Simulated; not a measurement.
# H8Cl2N4Mn, r2SCAN: a self-consistent calculation at fixed positions

Program: an electronic-structure code (development build), plane waves with its own PAW datasets. The cell is a known structure type with other elements put in, at an estimated volume. It was generated, and needn't be a real material.

## Input

Lengths are in Å, energies in eV and positions fractional. Keys for the starting density, mixing and convergence are left out.

```yaml
crystal:
  lattice:
    - [4.485753, 3.951854, 0.0]
    - [4.485753, -3.951854, 0.0]
    - [1.103505, 0.0, -3.971034]
  atoms:
    - { symbol: H, position: [0.325, 0.999, 0.464] }
    - { symbol: H, position: [0.001, 0.675, 0.536] }
    - { symbol: H, position: [0.675, 0.001, 0.536] }
    - { symbol: H, position: [0.999, 0.325, 0.464] }
    - { symbol: Cl, position: [0.2868, 0.2868, 0.0] }
    - { symbol: Cl, position: [0.7132, 0.7132, 0.0] }
    - { symbol: "N", position: [0.239, 0.855, 0.619] }
    - { symbol: "N", position: [0.145, 0.761, 0.381] }
    - { symbol: "N", position: [0.761, 0.145, 0.381] }
    - { symbol: "N", position: [0.855, 0.239, 0.619] }
    - { symbol: H, position: [0.384, 0.734, 0.67] }
    - { symbol: H, position: [0.266, 0.616, 0.33] }
    - { symbol: H, position: [0.616, 0.266, 0.33] }
    - { symbol: H, position: [0.734, 0.384, 0.67] }
    - { symbol: Mn, position: [0.0, 0.0, 0.0] }
kpoints:
  mp_grid: { grid: [3, 3, 5], shift: [0.0, 0.0, 0.0] }
magnetization:
  spin_polarized: false
scf:
  occupations: { method: fermi_dirac }
  lower_state_search: "off"
hamiltonian:
  pseudopotentials: { kind: paw }
  xc: r2scan
basis:
  ecutwfc: 500
```

## Result

- Free energy: -7741.6259 eV per cell, -516.1084 eV per atom (its zero depends on the PAW datasets)
- Energy extrapolated to zero smearing: -7741.5052 eV per cell
- Valence electrons: 57
- k-points at the start of the run: 16
- Spin: not polarised

Electrons near each atom are the smooth valence density's integral over a sphere (radii in Å: H 0.66, Cl 1.28, N 1.02, Mn 1.40). The spheres may overlap, only waves up to 11 Å⁻¹ are summed, and the values aren't ionic charges.

| Atom | Electrons |
|---|---|
| H 1 | 0.86 |
| H 2 | 0.86 |
| H 3 | 0.86 |
| H 4 | 0.86 |
| Cl 5 | 6.22 |
| Cl 6 | 6.22 |
| N 7 | 5.39 |
| N 8 | 5.39 |
| N 9 | 5.39 |
| N 10 | 5.39 |
| H 11 | 0.85 |
| H 12 | 0.85 |
| H 13 | 0.85 |
| H 14 | 0.85 |
| Mn 15 | 14.43 |

Long-wave Fourier components of the smooth valence density, as its integral over the cell times exp(-iG·r), in electrons:

| h k l | d, Å | Re | Im |
|---|---|---|---|
| 1 0 0 | 5.833 | 16.3 | 0.00 |
| 0 1 0 | 5.833 | 16.3 | 0.00 |
| 1 1 0 | 4.322 | 17.6 | 0.00 |
| 0 0 1 | 3.971 | 6.14 | 0.00 |
| 1 -1 0 | 3.952 | 6.67 | 0.00 |
| 0 1 1 | 3.599 | 5.99 | 0.00 |
| 1 0 1 | 3.599 | 5.99 | 0.00 |
| 1 1 1 | 3.415 | 1.70 | 0.00 |
| 0 1 -1 | 3.037 | 4.85 | 0.00 |
| 1 0 -1 | 3.037 | 4.85 | 0.00 |
| 2 0 0 | 2.917 | -4.51 | 0.00 |
| 0 2 0 | 2.917 | -4.51 | 0.00 |
| 1 -1 1 | 2.801 | 24.6 | 0.00 |
| 1 -1 -1 | 2.801 | 24.6 | 0.00 |

This state isn't known to be the ground state.
